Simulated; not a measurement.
# Mg2In4S8, PBEsol: a self-consistent calculation at fixed positions

Program: an electronic-structure code (development build), plane waves with its own PAW datasets. The cell matches entry 9012321 of the Crystallography Open Database, at 1.016 times its volume per atom.

## Input

Lengths are in Å, energies in eV and positions fractional. Keys for the starting density, mixing and convergence are left out.

```yaml
crystal:
  lattice:
    - [0.0, 5.37091691, 5.37091691]
    - [5.37091691, 0.0, 5.37091691]
    - [5.37091691, 5.37091691, 0.0]
  atoms:
    - { symbol: Mg, position: [0.0, 0.0, 0.0] }
    - { symbol: Mg, position: [0.25, 0.25, 0.25] }
    - { symbol: In, position: [0.625, 0.625, 0.625] }
    - { symbol: In, position: [0.125, 0.625, 0.625] }
    - { symbol: In, position: [0.625, 0.625, 0.125] }
    - { symbol: In, position: [0.625, 0.125, 0.625] }
    - { symbol: S, position: [0.384, 0.384, 0.384] }
    - { symbol: S, position: [0.402, 0.866, 0.866] }
    - { symbol: S, position: [0.384, 0.384, 0.848] }
    - { symbol: S, position: [0.866, 0.402, 0.866] }
    - { symbol: S, position: [0.848, 0.384, 0.384] }
    - { symbol: S, position: [0.866, 0.866, 0.866] }
    - { symbol: S, position: [0.384, 0.848, 0.384] }
    - { symbol: S, position: [0.866, 0.866, 0.402] }
kpoints:
  mp_grid: { grid: [3, 3, 3], shift: [0.0, 0.0, 0.0] }
magnetization:
  spin_polarized: false
scf:
  occupations: { method: fermi_dirac }
  lower_state_search: "off"
hamiltonian:
  pseudopotentials: { kind: paw }
  xc: pbesol
basis:
  ecutwfc: 420
```

## Result

- Free energy: -33016.6767 eV per cell, -2358.3340 eV per atom (its zero depends on the PAW datasets)
- Energy extrapolated to zero smearing: -33016.6766 eV per cell
- Valence electrons: 120
- k-points at the start of the run: 4
- Spin: not polarised

Electrons near each atom are the smooth valence density's integral over a sphere (radii in Å: Mg 1.40, In 1.40, S 1.32). The spheres may overlap, only waves up to 11 Å⁻¹ are summed, and the values aren't ionic charges.

| Atom | Electrons |
|---|---|
| Mg 1 | 8.97 |
| Mg 2 | 8.97 |
| In 3 | 11.49 |
| In 4 | 11.49 |
| In 5 | 11.49 |
| In 6 | 11.49 |
| S 7 | 5.38 |
| S 8 | 5.38 |
| S 9 | 5.38 |
| S 10 | 5.38 |
| S 11 | 5.38 |
| S 12 | 5.38 |
| S 13 | 5.38 |
| S 14 | 5.38 |

Long-wave Fourier components of the smooth valence density, as its integral over the cell times exp(-iG·r), in electrons:

| h k l | d, Å | Re | Im |
|---|---|---|---|
| 0 0 1 | 6.202 | -9.22 | 9.22 |
| 0 1 0 | 6.202 | -9.22 | 9.22 |
| 1 0 0 | 6.202 | -9.22 | 9.22 |
| 1 1 1 | 6.202 | -9.22 | -9.22 |
| 0 1 -1 | 3.798 | 15.8 | 0.00 |
| 1 0 -1 | 3.798 | 15.8 | 0.00 |
| 1 1 2 | 3.798 | 15.8 | 0.00 |
| 1 2 1 | 3.798 | 15.8 | 0.00 |
| 1 -1 0 | 3.798 | 15.8 | 0.00 |
| 2 1 1 | 3.798 | 15.8 | 0.00 |
| 0 1 2 | 3.239 | 18.1 | 18.1 |
| 0 2 1 | 3.239 | 18.1 | 18.1 |
| 1 0 2 | 3.239 | 18.1 | 18.1 |
| 1 1 -1 | 3.239 | 18.1 | -18.1 |

This state isn't known to be the ground state.
